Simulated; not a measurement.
# Co2Cr2As2, PBE: a self-consistent calculation at fixed positions

Program: an electronic-structure code (development build), plane waves with its own PAW datasets. The cell is a known structure type with other elements put in, at an estimated volume. It was generated, and needn't be a real material.

## Input

Lengths are in Å, energies in eV and positions fractional. Keys for the starting density, mixing and convergence are left out.

```yaml
crystal:
  lattice:
    - [3.737503, 0.0, 0.0]
    - [0.0, 3.737503, 0.0]
    - [0.0, 0.0, 6.28427]
  atoms:
    - { symbol: Co, position: [0.0, 0.0, 0.0] }
    - { symbol: Co, position: [0.5, 0.5, 0.0] }
    - { symbol: Cr, position: [0.5, 0.0, 0.76] }
    - { symbol: Cr, position: [0.0, 0.5, 0.24] }
    - { symbol: As, position: [0.5, 0.0, 0.24] }
    - { symbol: As, position: [0.0, 0.5, 0.76] }
kpoints:
  mp_grid: { grid: [5, 5, 3], shift: [0.0, 0.0, 0.5] }
magnetization:
  spin_polarized: false
scf:
  occupations: { method: fermi_dirac, width: 0.0113 }
  lower_state_search: "off"
hamiltonian:
  pseudopotentials: { kind: paw }
  xc: pbe
basis:
  ecutwfc: 420
```

## Result

- Free energy: -26717.5912 eV per cell, -4452.9319 eV per atom (its zero depends on the PAW datasets)
- Energy extrapolated to zero smearing: -26717.5861 eV per cell
- Valence electrons: 92
- k-points at the start of the run: 12
- Spin: not polarised

Electrons near each atom are the smooth valence density's integral over a sphere (radii in Å: Co 1.39, Cr 1.40, As 1.40). The spheres may overlap, only waves up to 11 Å⁻¹ are summed, and the values aren't ionic charges.

| Atom | Electrons |
|---|---|
| Co 1 | 17.49 |
| Co 2 | 17.49 |
| Cr 3 | 13.52 |
| Cr 4 | 13.52 |
| As 5 | 14.42 |
| As 6 | 14.42 |

Long-wave Fourier components of the smooth valence density, as its integral over the cell times exp(-iG·r), in electrons:

| h k l | d, Å | Re | Im |
|---|---|---|---|
| 0 0 1 | 6.284 | 34.8 | 0.00 |
| 0 1 1 | 3.212 | 0.00 | -1.37 |
| 0 1 -1 | 3.212 | 0.00 | 1.37 |
| 1 0 1 | 3.212 | 0.00 | 1.37 |
| 1 0 -1 | 3.212 | 0.00 | -1.37 |
| 0 0 2 | 3.142 | -13.8 | 0.00 |
| 1 1 0 | 2.643 | -11.8 | 0.00 |
| 1 -1 0 | 2.643 | -11.8 | 0.00 |
| 1 1 1 | 2.436 | 20.1 | 0.00 |
| 1 1 -1 | 2.436 | 20.1 | 0.00 |
| 1 -1 1 | 2.436 | 20.1 | 0.00 |
| 1 -1 -1 | 2.436 | 20.1 | 0.00 |
| 0 1 2 | 2.405 | 0.00 | 0.12 |
| 0 1 -2 | 2.405 | 0.00 | -0.12 |

This state isn't known to be the ground state.
